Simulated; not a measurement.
# NbCrF5Cl, a composed functional: a self-consistent calculation at fixed positions

Program: an electronic-structure code (development build), plane waves with its own PAW datasets. The cell is a crystal's, with a point defect. It was generated, and needn't be a real material.

## Input

Lengths are in Å, energies in eV and positions fractional. Keys for the starting density, mixing and convergence are left out.

```yaml
crystal:
  lattice:
    - [-0.00908, 5.853033, -0.004235]
    - [5.843243, -0.00908, 0.004557]
    - [2.913606, 2.925207, -4.459214]
  atoms:
    - { symbol: Nb, position: [0.008959, 0.017661, 0.982102] }
    - { symbol: Cr, position: [0.499625, 0.515894, 0.999254] }
    - { symbol: F, position: [0.230207, 0.237428, 0.007498] }
    - { symbol: F, position: [0.250086, 0.73864, 0.003655] }
    - { symbol: Cl, position: [0.752996, 0.766498, 0.998063] }
    - { symbol: F, position: [0.739815, 0.240414, 0.008866] }
    - { symbol: F, position: [0.216918, 0.215334, 0.571069] }
    - { symbol: F, position: [0.772842, 0.782792, 0.434629] }
kpoints:
  mp_grid: { grid: [4, 4, 4], shift: [0.0, 0.0, 0.5] }
magnetization:
  spin_polarized: false
scf:
  occupations: { method: fermi_dirac, width: 0.0144 }
  lower_state_search: "off"
hamiltonian:
  pseudopotentials: { kind: paw }
  xc: { exchange: { rpw86: 0.33, pbe: 0.67 }, correlation: lda }
basis:
  ecutwfc: 420
```

## Result

- Free energy: -13227.3168 eV per cell, -1653.4146 eV per atom (its zero depends on the PAW datasets)
- Energy extrapolated to zero smearing: -13227.3089 eV per cell
- Valence electrons: 69
- k-points at the start of the run: 32
- Spin: not polarised

Electrons near each atom are the smooth valence density's integral over a sphere (radii in Å: Nb 1.40, Cr 1.40, F 0.96, Cl 1.28). The spheres may overlap, only waves up to 11 Å⁻¹ are summed, and the values aren't ionic charges.

| Atom | Electrons |
|---|---|
| Nb 1 | 12.17 |
| Cr 2 | 13.30 |
| F 3 | 6.76 |
| F 4 | 6.73 |
| Cl 5 | 6.75 |
| F 6 | 6.73 |
| F 7 | 6.78 |
| F 8 | 6.71 |

Long-wave Fourier components of the smooth valence density, as its integral over the cell times exp(-iG·r), in electrons:

| h k l | d, Å | Re | Im |
|---|---|---|---|
| 1 0 1 | 4.897 | 1.50 | -0.52 |
| 0 1 0 | 4.891 | 1.67 | -0.79 |
| 1 0 0 | 4.890 | 0.68 | -1.35 |
| 0 1 1 | 4.884 | 1.18 | 0.01 |
| 0 0 1 | 4.459 | 32.8 | 0.52 |
| 1 -1 0 | 4.142 | 30.6 | 3.04 |
| 1 1 1 | 4.129 | 33.2 | -0.91 |
| 1 -1 1 | 3.038 | 4.30 | 3.24 |
| 1 -1 -1 | 3.031 | 4.01 | 0.79 |
| 1 1 0 | 3.030 | 7.75 | -2.00 |
| 1 1 2 | 3.030 | 8.14 | -0.49 |
| 2 0 1 | 2.926 | 6.85 | -0.65 |
| 0 2 1 | 2.922 | 6.68 | -3.51 |
| 1 0 2 | 2.652 | -9.23 | -1.15 |

This state isn't known to be the ground state.
